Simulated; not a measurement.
# Ca2In4Au8, r2SCAN: a self-consistent calculation at fixed positions

Program: an electronic-structure code (development build), plane waves with its own PAW datasets. The cell is a known structure type with other elements put in, at an estimated volume. It was generated, and needn't be a real material.

## Input

Lengths are in Å, energies in eV and positions fractional. Keys for the starting density, mixing and convergence are left out.

```yaml
crystal:
  lattice:
    - [0.0, 5.279271, 5.279271]
    - [5.279271, 0.0, 5.279271]
    - [5.279271, 5.279271, 0.0]
  atoms:
    - { symbol: Ca, position: [0.0, 0.0, 0.0] }
    - { symbol: Ca, position: [0.25, 0.25, 0.25] }
    - { symbol: In, position: [0.625, 0.625, 0.625] }
    - { symbol: In, position: [0.125, 0.625, 0.625] }
    - { symbol: In, position: [0.625, 0.625, 0.125] }
    - { symbol: In, position: [0.625, 0.125, 0.625] }
    - { symbol: Au, position: [0.393, 0.393, 0.393] }
    - { symbol: Au, position: [0.429, 0.857, 0.857] }
    - { symbol: Au, position: [0.393, 0.393, 0.821] }
    - { symbol: Au, position: [0.857, 0.429, 0.857] }
    - { symbol: Au, position: [0.821, 0.393, 0.393] }
    - { symbol: Au, position: [0.857, 0.857, 0.857] }
    - { symbol: Au, position: [0.393, 0.821, 0.393] }
    - { symbol: Au, position: [0.857, 0.857, 0.429] }
kpoints:
  mp_grid: { grid: [3, 3, 3], shift: [0.0, 0.0, 0.0] }
magnetization:
  spin_polarized: false
scf:
  occupations: { method: cold, width: 0.1271 }
  lower_state_search: "off"
hamiltonian:
  pseudopotentials: { kind: paw }
  xc: r2scan
basis:
  ecutwfc: 500
```

## Result

- Free energy: -131390.0008 eV per cell, -9385.0001 eV per atom (its zero depends on the PAW datasets)
- Energy extrapolated to zero smearing: -131389.9958 eV per cell
- Valence electrons: 224
- k-points at the start of the run: 4
- Spin: not polarised

Electrons near each atom are the smooth valence density's integral over a sphere (radii in Å: Ca 1.40, In 1.40, Au 1.40). The spheres may overlap, only waves up to 11 Å⁻¹ are summed, and the values aren't ionic charges.

| Atom | Electrons |
|---|---|
| Ca 1 | 8.76 |
| Ca 2 | 8.76 |
| In 3 | 12.26 |
| In 4 | 12.26 |
| In 5 | 12.26 |
| In 6 | 12.26 |
| Au 7 | 18.23 |
| Au 8 | 18.23 |
| Au 9 | 18.23 |
| Au 10 | 18.23 |
| Au 11 | 18.23 |
| Au 12 | 18.23 |
| Au 13 | 18.23 |
| Au 14 | 18.23 |

Long-wave Fourier components of the smooth valence density, as its integral over the cell times exp(-iG·r), in electrons:

| h k l | d, Å | Re | Im |
|---|---|---|---|
| 0 0 1 | 6.096 | -23.3 | 23.3 |
| 0 1 0 | 6.096 | -23.3 | 23.3 |
| 1 0 0 | 6.096 | -23.3 | 23.3 |
| 1 1 1 | 6.096 | -23.3 | -23.3 |
| 1 2 1 | 3.733 | 18.5 | 0.00 |
| 2 1 1 | 3.733 | 18.5 | 0.00 |
| 0 1 -1 | 3.733 | 18.5 | 0.00 |
| 1 0 -1 | 3.733 | 18.5 | 0.00 |
| 1 1 2 | 3.733 | 18.5 | 0.00 |
| 1 -1 0 | 3.733 | 18.5 | 0.00 |
| 0 1 2 | 3.183 | 12.9 | 12.9 |
| 0 2 1 | 3.183 | 12.9 | 12.9 |
| 1 0 2 | 3.183 | 12.9 | 12.9 |
| 1 1 -1 | 3.183 | 12.9 | -12.9 |

This state isn't known to be the ground state.
